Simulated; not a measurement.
# ReIn2Te4, a composed functional: a self-consistent calculation at fixed positions

Program: an electronic-structure code (development build), plane waves with its own PAW datasets. The cell is a known structure type with other elements put in, then strained and with its atoms displaced. It was generated, and needn't be a real material.

## Input

Lengths are in Å, energies in eV and positions fractional. Keys for the starting density, mixing and convergence are left out.

```yaml
crystal:
  lattice:
    - [-0.08864, 5.913222, -0.056942]
    - [5.82872, -0.08864, 0.113978]
    - [2.756144, 2.969192, -6.048607]
  atoms:
    - { symbol: Re, position: [0.993538, 0.977159, 0.017191] }
    - { symbol: In, position: [0.478941, 0.498272, 0.017191] }
    - { symbol: In, position: [0.757776, 0.242382, 0.489613] }
    - { symbol: Te, position: [0.367662, 0.389418, 0.747598] }
    - { symbol: Te, position: [0.621674, 0.115526, 0.24538] }
    - { symbol: Te, position: [0.890522, 0.862197, 0.740004] }
    - { symbol: Te, position: [0.131301, 0.638219, 0.254011] }
kpoints:
  mp_grid: { grid: [2, 2, 2], shift: [0, 0, 0] }
magnetization:
  spin_polarized: false
scf:
  occupations: { method: fermi_dirac }
hamiltonian:
  pseudopotentials: { kind: paw }
  xc: { exchange: pbesol, correlation: pbesol, exx: { coeff: 0.091 } }
basis:
  ecutwfc: 420
```

## Result

The hybrid ran on the mesh above. Its free energy and density were then corrected to a 4×4×3 mesh, by adding the change that a PBEsol run showed between the two meshes.

- Free energy: -49457.8395 eV per cell, -7065.4056 eV per atom (its zero depends on the PAW datasets)
- Valence electrons: 105
- k-points at the start of the run: 8
- Spin: not polarised

Electrons near each atom are the smooth valence density's integral over a sphere (radii in Å: Re 1.40, In 1.40, Te 1.40). The spheres may overlap, only waves up to 11 Å⁻¹ are summed, and the values aren't ionic charges.

| Atom | Electrons |
|---|---|
| Re 1 | 13.70 |
| In 2 | 11.85 |
| In 3 | 11.75 |
| Te 4 | 14.25 |
| Te 5 | 14.35 |
| Te 6 | 14.24 |
| Te 7 | 14.40 |

Long-wave Fourier components of the smooth valence density, as its integral over the cell times exp(-iG·r), in electrons:

| h k l | d, Å | Re | Im |
|---|---|---|---|
| 0 0 1 | 6.073 | 11.7 | -3.27 |
| 1 0 1 | 5.353 | 1.65 | -9.64 |
| 0 1 0 | 5.330 | 1.79 | -5.99 |
| 1 0 0 | 5.277 | 2.99 | 7.69 |
| 0 1 1 | 5.175 | 0.35 | 7.89 |
| 1 -1 0 | 4.211 | 10.4 | 0.43 |
| 1 1 1 | 4.088 | 10.4 | -0.09 |
| 1 -1 1 | 3.528 | 26.0 | 40.3 |
| 1 1 0 | 3.414 | 26.9 | 44.4 |
| 1 -1 -1 | 3.397 | 24.5 | -40.5 |
| 0 1 -1 | 3.385 | 1.16 | 11.0 |
| 1 1 2 | 3.369 | 26.3 | -40.8 |
| 1 0 2 | 3.369 | 1.01 | 8.79 |
| 1 0 -1 | 3.312 | -1.29 | -9.96 |

This state isn't known to be the ground state.
